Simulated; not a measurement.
# Th2H4, PBEsol with spin-orbit coupling: a self-consistent calculation at fixed positions

Program: an electronic-structure code (development build), plane waves with its own PAW datasets. The cell is strained, with displaced atoms. It was generated, and needn't be a real material.

## Input

Lengths are in Å, energies in eV and positions fractional. Keys for the starting density, mixing and convergence are left out.

```yaml
crystal:
  lattice:
    - [0.018683, 4.042325, 4.969444]
    - [2.06288, -2.084334, 2.543828]
    - [2.069772, 2.097122, -2.539023]
  atoms:
    - { symbol: Th, position: [0.005629, 0.035706, 0.035648] }
    - { symbol: Th, position: [0.523556, 0.530519, 0.480779] }
    - { symbol: H, position: [0.389013, 0.869119, 0.108016] }
    - { symbol: H, position: [0.865067, 0.361051, 0.608598] }
    - { symbol: H, position: [0.053503, 0.672006, 0.429274] }
    - { symbol: H, position: [0.621111, 0.13456, 0.878537] }
kpoints:
  mp_grid: { grid: [3, 5, 5], shift: [0.5, 0.5, 0.5] }
magnetization:
  noncollinear: true
  spin_orbit: true
scf:
  occupations: { method: gaussian, width: 0.0315 }
hamiltonian:
  pseudopotentials: { kind: paw_fr }
  xc: pbesol
basis:
  ecutwfc: 420
```

## Result

- Free energy: -26320.5723 eV per cell, -4386.7620 eV per atom (its zero depends on the PAW datasets)
- Energy extrapolated to zero smearing: -26320.5717 eV per cell
- Valence electrons: 28
- k-points at the start of the run: 38
- Spin: spinor wavefunctions, with every site's spin moment under 0.01 μB

Electrons near each atom are the smooth valence density's integral over a sphere (radii in Å: Th 1.40, H 0.66). The spheres may overlap, only waves up to 11 Å⁻¹ are summed, and the values aren't ionic charges.

| Atom | Electrons |
|---|---|
| Th 1 | 8.51 |
| Th 2 | 8.50 |
| H 3 | 0.66 |
| H 4 | 0.68 |
| H 5 | 0.67 |
| H 6 | 0.67 |

Long-wave Fourier components of the smooth valence density, as its integral over the cell times exp(-iG·r), in electrons:

| h k l | d, Å | Re | Im |
|---|---|---|---|
| 1 0 0 | 6.279 | 0.21 | 1.47 |
| 0 0 1 | 3.485 | -0.23 | -1.49 |
| 0 1 0 | 3.475 | 0.15 | -0.09 |
| 0 1 -1 | 3.226 | 8.49 | -1.31 |
| 1 1 0 | 3.196 | 8.06 | -2.48 |
| 1 0 -1 | 3.188 | 7.37 | -0.51 |
| 2 0 0 | 3.139 | 8.58 | -1.21 |
| 1 1 -1 | 3.133 | 0.64 | 1.42 |
| 1 0 1 | 2.924 | 4.37 | -1.24 |
| 1 -1 0 | 2.905 | 4.51 | 0.41 |
| 1 -1 1 | 2.663 | -0.07 | -0.35 |
| 2 1 -1 | 2.512 | 2.44 | -2.12 |
| 2 1 0 | 2.471 | 0.03 | 0.80 |
| 2 0 -1 | 2.460 | -0.35 | 1.51 |

This state isn't known to be the ground state.
